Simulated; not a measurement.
# Cs2Ru2Br6, LDA +U: a self-consistent calculation at fixed positions

Program: an electronic-structure code (development build), plane waves with its own PAW datasets. The cell is a known structure type with other elements put in, then strained and with its atoms displaced. It was generated, and needn't be a real material.

## Input

Lengths are in Å, energies in eV and positions fractional. Keys for the starting density, mixing and convergence are left out.

```yaml
crystal:
  lattice:
    - [7.301339, 0.02986, -0.006025]
    - [-3.62481, 6.253317, 0.092294]
    - [-0.005029, 0.086044, 6.56479]
  atoms:
    - { symbol: Cs, position: [0.341216, 0.677479, 0.776326] }
    - { symbol: Cs, position: [0.656818, 0.333021, 0.271615] }
    - { symbol: Ru, position: [0.986729, 0.975146, 0.994662] }
    - { symbol: Ru, position: [0.984005, 0.969967, 0.544842] }
    - { symbol: Br, position: [0.206496, 0.343454, 0.267922] }
    - { symbol: Br, position: [0.892722, 0.200362, 0.740695] }
    - { symbol: Br, position: [0.689154, 0.806696, 0.239805] }
    - { symbol: Br, position: [0.851315, 0.660131, 0.727575] }
    - { symbol: Br, position: [0.153481, 0.874165, 0.210101] }
    - { symbol: Br, position: [0.310898, 0.157583, 0.754161] }
kpoints:
  mp_grid: { grid: [3, 3, 3], shift: [0.0, 0.5, 0.5] }
magnetization:
  spin_polarized: false
scf:
  occupations: { method: fermi_dirac }
  lower_state_search: "off"
hamiltonian:
  pseudopotentials: { kind: paw }
  xc: lda
  hubbard:
    projectors: all-electron-ortho-atomic
    sites: [{ species: Br, l: p, u_eff: 6.49 }]
basis:
  ecutwfc: 420
```

## Result

- Free energy: -38684.9231 eV per cell, -3868.4923 eV per atom (its zero depends on the PAW datasets)
- Energy extrapolated to zero smearing: -38684.7968 eV per cell
- Valence electrons: 92
- k-points at the start of the run: 14
- Spin: not polarised

Electrons near each atom are the smooth valence density's integral over a sphere (radii in Å: Cs 1.40, Ru 1.40, Br 1.40). The spheres may overlap, only waves up to 11 Å⁻¹ are summed, and the values aren't ionic charges.

| Atom | Electrons |
|---|---|
| Cs 1 | 6.67 |
| Cs 2 | 6.67 |
| Ru 3 | 15.09 |
| Ru 4 | 15.00 |
| Br 5 | 6.14 |
| Br 6 | 6.25 |
| Br 7 | 6.22 |
| Br 8 | 6.36 |
| Br 9 | 6.43 |
| Br 10 | 6.23 |

Eigenvalues of the Hubbard occupation matrices (for one spin):

- Br 5 4p: 0.91 0.94 0.98
- Br 6 4p: 0.85 0.92 0.98
- Br 7 4p: 0.86 0.90 0.98
- Br 8 4p: 0.82 0.90 0.98
- Br 9 4p: 0.81 0.90 0.98
- Br 10 4p: 0.85 0.90 0.98

Long-wave Fourier components of the smooth valence density, as its integral over the cell times exp(-iG·r), in electrons:

| h k l | d, Å | Re | Im |
|---|---|---|---|
| 0 0 1 | 6.563 | 0.91 | 4.44 |
| 1 0 0 | 6.331 | 29.0 | 0.37 |
| 1 -1 0 | 6.286 | 31.7 | -4.54 |
| 0 1 0 | 6.266 | 25.8 | 4.18 |
| 0 1 1 | 4.595 | 0.49 | 5.90 |
| 1 0 1 | 4.585 | 2.19 | 4.07 |
| 1 -1 -1 | 4.575 | 2.61 | -0.01 |
| 1 0 -1 | 4.529 | -1.80 | -9.08 |
| 1 -1 1 | 4.505 | -2.65 | 0.89 |
| 0 1 -1 | 4.471 | 3.74 | -1.20 |
| 2 -1 0 | 3.651 | 23.4 | -0.84 |
| 1 1 0 | 3.639 | 21.3 | 3.53 |
| 1 -2 0 | 3.613 | 22.0 | -7.81 |
| 0 0 2 | 3.281 | -7.44 | -5.27 |

This state isn't known to be the ground state.
